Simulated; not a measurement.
# SeNd, PBEsol: a self-consistent calculation at fixed positions

Program: an electronic-structure code (development build), plane waves with its own PAW datasets. The cell is a known structure type with other elements put in, then strained and with its atoms displaced. It was generated, and needn't be a real material.

## Input

Lengths are in Å, energies in eV and positions fractional. Keys for the starting density, mixing and convergence are left out.

```yaml
crystal:
  lattice:
    - [3.739659, -0.027168, -0.017001]
    - [-0.027168, 3.747946, -0.009861]
    - [-0.01395, -0.008092, 3.064759]
  atoms:
    - { symbol: Se, position: [0.52957, 0.587667, 0.488327] }
    - { symbol: Nd, position: [0.0516, 0.012666, 0.057797] }
kpoints:
  mp_grid: { grid: [5, 5, 6], shift: [0.5, 0.0, 0.5] }
magnetization:
  spin_polarized: false
scf:
  occupations: { method: fermi_dirac, width: 0.0176 }
  lower_state_search: "off"
hamiltonian:
  pseudopotentials: { kind: paw }
  xc: pbesol
basis:
  ecutwfc: 420
```

## Result

- Free energy: -12660.8890 eV per cell, -6330.4445 eV per atom (its zero depends on the PAW datasets)
- Energy extrapolated to zero smearing: -12660.8755 eV per cell
- Valence electrons: 30
- k-points at the start of the run: 75
- Spin: not polarised

Electrons near each atom are the smooth valence density's integral over a sphere (radii in Å: Se 1.40, Nd 1.40). The spheres may overlap, only waves up to 11 Å⁻¹ are summed, and the values aren't ionic charges.

| Atom | Electrons |
|---|---|
| Se 1 | 15.26 |
| Nd 2 | 11.77 |

Long-wave Fourier components of the smooth valence density, as the integral over the cell of the density times exp(-iG·r), in electrons:

| h k l | d, Å | Re | Im |
|---|---|---|---|
| 0 1 0 | 3.748 | -2.13 | 5.86 |
| 1 0 0 | 3.739 | -4.19 | -0.41 |
| 0 0 1 | 3.065 | -4.82 | -3.22 |
| 1 -1 0 | 2.667 | 14.8 | 2.22 |
| 1 1 0 | 2.628 | 12.4 | -8.83 |
| 1 0 -1 | 2.381 | 13.4 | -2.18 |
| 0 1 -1 | 2.379 | 11.8 | -4.08 |
| 0 1 1 | 2.366 | 12.2 | -6.11 |
| 1 0 1 | 2.360 | 12.5 | -3.84 |
| 1 -1 -1 | 2.014 | -4.34 | -1.85 |
| 1 -1 1 | 2.009 | -4.43 | -5.07 |
| 1 1 -1 | 2.005 | -2.22 | 5.47 |
| 1 1 1 | 1.985 | -3.87 | 2.61 |
| 0 2 0 | 1.874 | 5.88 | -6.89 |

This state isn't known to be the ground state. Spin polarisation was switched off, and a magnetic state may lie much lower.
